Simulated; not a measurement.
# IrBEu2, RPBE: a self-consistent calculation at fixed positions

Program: an electronic-structure code (development build), plane waves with its own PAW datasets. The system is an isolated atom, molecule or cluster in a periodic box.

## Input

Lengths are in Å, energies in eV and positions fractional. Keys for the starting density, mixing and convergence are left out.

```yaml
crystal:
  lattice:
    - [15.032517, 0.0, 0.0]
    - [0.0, 15.032517, 0.0]
    - [0.0, 0.0, 15.032517]
  atoms:
    - { symbol: Ir, position: [0.5, 0.5, 0.5], spin: 4.24 }
    - { symbol: B, position: [0.413632368, 0.453275169, 0.601609217], spin: 0.6 }
    - { symbol: Eu, position: [0.413632368, 0.657854159, 0.601609217], spin: 0.0 }
    - { symbol: Eu, position: [0.413632368, 0.342145841, 0.398390783], spin: 0.0 }
kpoints:
  mp_grid: { grid: [1, 1, 1], shift: [0.0, 0.0, 0.0] }
magnetization:
  spin_polarized: true
scf:
  occupations: { method: fermi_dirac, width: 0.0229 }
  lower_state_search: "off"
hamiltonian:
  pseudopotentials: { kind: paw }
  xc: rpbe
basis:
  ecutwfc: 420
```

## Result

- Free energy: -29654.1639 eV per cell, -7413.5410 eV per atom (its zero depends on the PAW datasets)
- Valence electrons: 54
- Spin: collinear
- Total spin moment of the cell: about 0.0 μB

Electrons near each atom are the smooth valence density's integral over a sphere (radii in Å: Ir 1.40, B 1.15, Eu 1.40). The spheres may overlap, only waves up to 11 Å⁻¹ are summed, and the values aren't ionic charges. The spin moments are the program's own, from other spheres that don't overlap.

| Atom | Electrons | Spin moment, μB |
|---|---|---|
| Ir 1 | 15.75 | -0.01 |
| B 2 | 2.29 | -0.01 |
| Eu 3 | 14.75 | -6.98 |
| Eu 4 | 14.75 | 7.00 |

Long-wave Fourier components of the smooth valence density, as its integral over the cell times exp(-iG·r), in electrons:

| h k l | d, Å | Re | Im |
|---|---|---|---|
| 0 0 1 | 15.033 | -45.4 | 1.87 |
| 0 1 0 | 15.033 | -37.7 | -0.94 |
| 1 0 0 | 15.033 | -47.4 | -18.4 |
| 0 1 1 | 10.630 | 17.6 | -1.04 |
| 0 1 -1 | 10.630 | 47.8 | 2.42 |
| 1 0 1 | 10.630 | 41.2 | 12.8 |
| 1 0 -1 | 10.630 | 39.3 | 15.8 |
| 1 1 0 | 10.630 | 33.3 | 11.1 |
| 1 -1 0 | 10.630 | 34.3 | 9.66 |
| 1 1 1 | 8.679 | -17.5 | 0.32 |
| 1 1 -1 | 8.679 | -40.9 | -17.7 |
| 1 -1 1 | 8.679 | -43.4 | -13.8 |
| 1 -1 -1 | 8.679 | -16.5 | -1.39 |
| 0 0 2 | 7.516 | 25.2 | -2.67 |

This state isn't known to be the ground state.
